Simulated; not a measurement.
# O6HSr2Ni, PBE +U: a self-consistent calculation at fixed positions

Program: an electronic-structure code (development build), plane waves with its own PAW datasets. The cell is a known structure type with other elements put in, at an estimated volume. It was generated, and needn't be a real material.

## Input

Lengths are in Å, energies in eV and positions fractional. Keys for the starting density, mixing and convergence are left out.

```yaml
crystal:
  lattice:
    - [0.0, 3.79985, 3.79985]
    - [3.79985, 0.0, 3.79985]
    - [3.79985, 3.79985, 0.0]
  atoms:
    - { symbol: O, position: [0.77, 0.23, 0.23] }
    - { symbol: O, position: [0.23, 0.77, 0.23] }
    - { symbol: O, position: [0.23, 0.77, 0.77] }
    - { symbol: O, position: [0.77, 0.23, 0.77] }
    - { symbol: O, position: [0.23, 0.23, 0.77] }
    - { symbol: O, position: [0.77, 0.77, 0.23] }
    - { symbol: H, position: [0.0, 0.0, 0.0] }
    - { symbol: Sr, position: [0.25, 0.25, 0.25] }
    - { symbol: Sr, position: [0.75, 0.75, 0.75] }
    - { symbol: Ni, position: [0.5, 0.5, 0.5], spin: 2.0 }
kpoints:
  mp_grid: { grid: [4, 4, 4], shift: [0.0, 0.0, 0.0] }
magnetization:
  spin_polarized: true
scf:
  occupations: { method: fermi_dirac }
hamiltonian:
  pseudopotentials: { kind: paw }
  xc: pbe
  hubbard:
    projectors: all-electron-ortho-atomic
    sites:
      - { species: Ni, l: d, u_eff: 4.78 }
      - { species: O, l: p, u_eff: 0.0 }
    v: [{ species: [Ni, O], l: [d, p], v: 1.32, r_cut: 2.462 }]
basis:
  ecutwfc: 420
```

## Result

- Free energy: -16341.6510 eV per cell, -1634.1651 eV per atom (its zero depends on the PAW datasets)
- Energy extrapolated to zero smearing: -16341.5733 eV per cell
- Valence electrons: 75
- k-points at the start of the run: 8
- Spin: collinear
- Total spin moment of the cell: about -3.0 μB

Electrons near each atom are the smooth valence density's integral over a sphere (radii in Å: O 0.95, H 0.66, Sr 1.40, Ni 1.38). The spheres may overlap, only waves up to 11 Å⁻¹ are summed, and the values aren't ionic charges. The spin moments are the program's own, from other spheres that don't overlap.

| Atom | Electrons | Spin moment, μB |
|---|---|---|
| O 1 | 5.45 | -0.55 |
| O 2 | 5.45 | -0.55 |
| O 3 | 5.45 | -0.55 |
| O 4 | 5.45 | -0.55 |
| O 5 | 5.45 | -0.55 |
| O 6 | 5.45 | -0.55 |
| H 7 | 0.37 | 0.05 |
| Sr 8 | 8.10 | 0.01 |
| Sr 9 | 8.10 | 0.01 |
| Ni 10 | 17.79 | 0.83 |

Long-wave Fourier components of the smooth valence density, as its integral over the cell times exp(-iG·r), in electrons:

| h k l | d, Å | Re | Im |
|---|---|---|---|
| 0 0 1 | 4.388 | -10.8 | 0.00 |
| 0 1 0 | 4.388 | -10.8 | 0.00 |
| 1 0 0 | 4.388 | -10.8 | 0.00 |
| 1 1 1 | 4.388 | -10.8 | 0.00 |
| 0 1 1 | 3.800 | 13.7 | 0.00 |
| 1 0 1 | 3.800 | 13.7 | 0.00 |
| 1 1 0 | 3.800 | 13.7 | 0.00 |
| 0 1 -1 | 2.687 | 13.4 | 0.00 |
| 1 0 -1 | 2.687 | 13.4 | 0.00 |
| 1 1 2 | 2.687 | 13.4 | 0.00 |
| 1 2 1 | 2.687 | 13.4 | 0.00 |
| 1 -1 0 | 2.687 | 13.4 | 0.00 |
| 2 1 1 | 2.687 | 13.4 | 0.00 |
| 0 1 2 | 2.291 | -12.1 | 0.00 |

This state isn't known to be the ground state.
